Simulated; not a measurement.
# Au2Ni4, a composed functional: a self-consistent calculation at fixed positions

Program: an electronic-structure code (development build), plane waves with its own PAW datasets. The cell is a known structure type with other elements put in, at an estimated volume. It was generated, and needn't be a real material.

## Input

Lengths are in Å, energies in eV and positions fractional. Keys for the starting density, mixing and convergence are left out.

```yaml
crystal:
  lattice:
    - [0.0, 3.344856, 3.344856]
    - [3.344856, 0.0, 3.344856]
    - [3.344856, 3.344856, 0.0]
  atoms:
    - { symbol: Au, position: [0.0, 0.0, 0.0] }
    - { symbol: Au, position: [0.25, 0.25, 0.25] }
    - { symbol: Ni, position: [0.625, 0.625, 0.625] }
    - { symbol: Ni, position: [0.125, 0.625, 0.625] }
    - { symbol: Ni, position: [0.625, 0.625, 0.125] }
    - { symbol: Ni, position: [0.625, 0.125, 0.625] }
kpoints:
  mp_grid: { grid: [3, 3, 3], shift: [0, 0, 0] }
magnetization:
  spin_polarized: false
scf:
  occupations: { method: fermi_dirac }
hamiltonian:
  pseudopotentials: { kind: paw }
  xc:
    exchange: pbe
    correlation: pbe
    exx: { coeff: 0.432, omega: 0.178 }
basis:
  ecutwfc: 420
```

## Result

The hybrid ran on the mesh above. Its free energy and density were then corrected to a 5×5×5 mesh, by adding the change that a PBE run showed between the two meshes.

- Free energy: -49651.9776 eV per cell, -8275.3296 eV per atom (its zero depends on the PAW datasets)
- Valence electrons: 110
- k-points at the start of the run: 4
- Spin: not polarised

Electrons near each atom are the smooth valence density's integral over a sphere (radii in Å: Au 1.40, Ni 1.38). The spheres may overlap, only waves up to 11 Å⁻¹ are summed, and the values aren't ionic charges.

| Atom | Electrons |
|---|---|
| Au 1 | 17.91 |
| Au 2 | 17.91 |
| Ni 3 | 17.88 |
| Ni 4 | 17.88 |
| Ni 5 | 17.88 |
| Ni 6 | 17.88 |

Long-wave Fourier components of the smooth valence density, as its integral over the cell times exp(-iG·r), in electrons:

| h k l | d, Å | Re | Im |
|---|---|---|---|
| 0 0 1 | 3.862 | -7.31 | 7.31 |
| 0 1 0 | 3.862 | -7.31 | 7.31 |
| 1 0 0 | 3.862 | -7.31 | 7.31 |
| 1 1 1 | 3.862 | -7.31 | -7.31 |
| 0 1 -1 | 2.365 | 18.1 | 0.00 |
| 1 0 -1 | 2.365 | 18.1 | 0.00 |
| 1 1 2 | 2.365 | 18.1 | 0.00 |
| 1 2 1 | 2.365 | 18.1 | 0.00 |
| 1 -1 0 | 2.365 | 18.1 | 0.00 |
| 2 1 1 | 2.365 | 18.1 | 0.00 |
| 0 1 2 | 2.017 | 22.2 | 22.2 |
| 0 2 1 | 2.017 | 22.2 | 22.2 |
| 1 0 2 | 2.017 | 22.2 | 22.2 |
| 1 1 -1 | 2.017 | 22.2 | -22.2 |

This state isn't known to be the ground state.
